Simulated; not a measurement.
# O24Cr4Bi4, r2SCAN +U: a self-consistent calculation at fixed positions

Program: an electronic-structure code (development build), plane waves with its own PAW datasets. The cell is a slab in vacuum. It was generated, and needn't be a real material.

## Input

Lengths are in Å, energies in eV and positions fractional. Keys for the starting density, mixing and convergence are left out.

```yaml
crystal:
  lattice:
    - [5.01004, 0.0, 0.0]
    - [-2.386832, -4.160413, 0.0]
    - [0.0, 0.0, 31.062959]
  atoms:
    - { symbol: O, position: [0.200093, 0.085563, 0.064104], spin: 0.0 }
    - { symbol: O, position: [0.497594, 0.77519, 0.210068], spin: 0.0 }
    - { symbol: O, position: [0.784317, 0.456622, 0.360106], spin: 0.0 }
    - { symbol: O, position: [0.083652, 0.14503, 0.514283], spin: 0.0 }
    - { symbol: O, position: [0.518344, 0.775927, 0.06153], spin: 0.0 }
    - { symbol: O, position: [0.827682, 0.467018, 0.213536], spin: 0.0 }
    - { symbol: O, position: [0.11811, 0.147004, 0.360322], spin: 0.0 }
    - { symbol: O, position: [0.388792, 0.832887, 0.511252], spin: 0.0 }
    - { symbol: O, position: [0.904587, 0.504178, 0.065524], spin: 0.0 }
    - { symbol: O, position: [0.213893, 0.186698, 0.214315], spin: 0.0 }
    - { symbol: O, position: [0.503855, 0.873564, 0.359779], spin: 0.0 }
    - { symbol: O, position: [0.749081, 0.530423, 0.512166], spin: 0.0 }
    - { symbol: O, position: [0.183318, 0.477558, 0.12814], spin: 0.0 }
    - { symbol: O, position: [0.466619, 0.189998, 0.27849], spin: 0.0 }
    - { symbol: O, position: [0.782781, 0.858031, 0.425493], spin: 0.0 }
    - { symbol: O, position: [0.075137, 0.545784, 0.575186], spin: 0.0 }
    - { symbol: O, position: [0.86586, 0.786241, 0.131001], spin: 0.0 }
    - { symbol: O, position: [0.168335, 0.498043, 0.275322], spin: 0.0 }
    - { symbol: O, position: [0.486564, 0.183954, 0.42894], spin: 0.0 }
    - { symbol: O, position: [0.764223, 0.84869, 0.572314], spin: 0.0 }
    - { symbol: O, position: [0.476783, 0.098163, 0.130344], spin: 0.0 }
    - { symbol: O, position: [0.802048, 0.788227, 0.278], spin: 0.0 }
    - { symbol: O, position: [0.096179, 0.483912, 0.428183], spin: 0.0 }
    - { symbol: O, position: [0.393126, 0.159478, 0.571957], spin: 0.0 }
    - { symbol: Cr, position: [0.238461, 0.808055, 0.098761], spin: 3.0 }
    - { symbol: Cr, position: [0.468694, 0.469104, 0.240991], spin: 3.0 }
    - { symbol: Cr, position: [0.78621, 0.170807, 0.396097], spin: 3.0 }
    - { symbol: Cr, position: [0.081586, 0.838446, 0.541664], spin: 3.0 }
    - { symbol: Bi, position: [0.560878, 0.454918, 0.02309], spin: 0.0 }
    - { symbol: Bi, position: [0.842451, 0.12592, 0.17024], spin: 0.0 }
    - { symbol: Bi, position: [0.154249, 0.82732, 0.318127], spin: 0.0 }
    - { symbol: Bi, position: [0.434196, 0.51305, 0.468708], spin: 0.0 }
kpoints:
  mp_grid: { grid: [4, 4, 1], shift: [0.0, 0.5, 0.0] }
magnetization:
  spin_polarized: true
scf:
  occupations: { method: fermi_dirac, width: 0.0677 }
hamiltonian:
  pseudopotentials: { kind: paw }
  xc: r2scan
  hubbard:
    projectors: all-electron-ortho-atomic
    sites: [{ species: Cr, l: d, u_eff: 4.84 }]
basis:
  ecutwfc: 500
```

## Result

- Free energy: -76757.5286 eV per cell, -2398.6728 eV per atom (its zero depends on the PAW datasets)
- Energy extrapolated to zero smearing: -76757.4372 eV per cell
- Valence electrons: 260
- k-points at the start of the run: 8
- Spin: collinear

Electrons near each atom are the smooth valence density's integral over a sphere (radii in Å: O 0.95, Cr 1.40, Bi 1.40). The spheres may overlap, only waves up to 11 Å⁻¹ are summed, and the values aren't ionic charges. The spin moments are the program's own, from other spheres that don't overlap.

| Atom | Electrons | Spin moment, μB |
|---|---|---|
| O 1 | 5.60 | -0.44 |
| O 2 | 5.73 | -0.19 |
| O 3 | 5.56 | -0.58 |
| O 4 | 5.66 | -0.44 |
| O 5 | 5.67 | -0.22 |
| O 6 | 5.50 | -0.48 |
| O 7 | 5.49 | -0.66 |
| O 8 | 5.61 | -0.45 |
| O 9 | 5.60 | -0.44 |
| O 10 | 5.82 | -0.28 |
| O 11 | 5.60 | -0.47 |
| O 12 | 5.65 | -0.37 |
| O 13 | 5.67 | -0.30 |
| O 14 | 5.67 | -0.41 |
| O 15 | 5.64 | -0.41 |
| O 16 | 5.41 | -0.97 |
| O 17 | 5.51 | -0.42 |
| O 18 | 5.56 | -0.47 |
| O 19 | 5.59 | -0.46 |
| O 20 | 5.24 | -1.33 |
| O 21 | 5.74 | -0.32 |
| O 22 | 5.53 | -0.57 |
| O 23 | 5.64 | -0.29 |
| O 24 | 5.30 | -1.22 |
| Cr 25 | 15.85 | 1.33 |
| Cr 26 | 16.27 | 1.12 |
| Cr 27 | 15.50 | 1.66 |
| Cr 28 | 16.17 | 1.47 |
| Bi 29 | 12.86 | 0.01 |
| Bi 30 | 12.90 | 0.03 |
| Bi 31 | 13.02 | 0.02 |
| Bi 32 | 12.97 | 0.03 |

Long-wave Fourier components of the smooth valence density, as its integral over the cell times exp(-iG·r), in electrons:

| h k l | d, Å | Re | Im |
|---|---|---|---|
| 0 0 1 | 31.063 | -43.0 | -126 |
| 0 0 2 | 15.531 | 30.9 | -26.2 |
| 0 0 3 | 10.354 | -28.5 | -14.9 |
| 0 0 4 | 7.766 | 7.97 | -32.5 |
| 0 0 5 | 6.213 | -3.12 | 1.68 |
| 0 0 6 | 5.177 | -23.5 | -28.9 |
| 0 0 7 | 4.438 | 4.36 | 20.4 |
| 1 0 0 | 4.346 | -5.58 | -9.99 |
| 1 0 1 | 4.304 | -13.4 | 6.00 |
| 1 0 -1 | 4.304 | -10.4 | -7.35 |
| 1 -1 0 | 4.238 | 3.91 | -13.8 |
| 1 -1 1 | 4.199 | 2.61 | 1.44 |
| 1 -1 -1 | 4.199 | -5.78 | -3.13 |
| 1 0 2 | 4.185 | -14.8 | -7.54 |

This state isn't known to be the ground state.
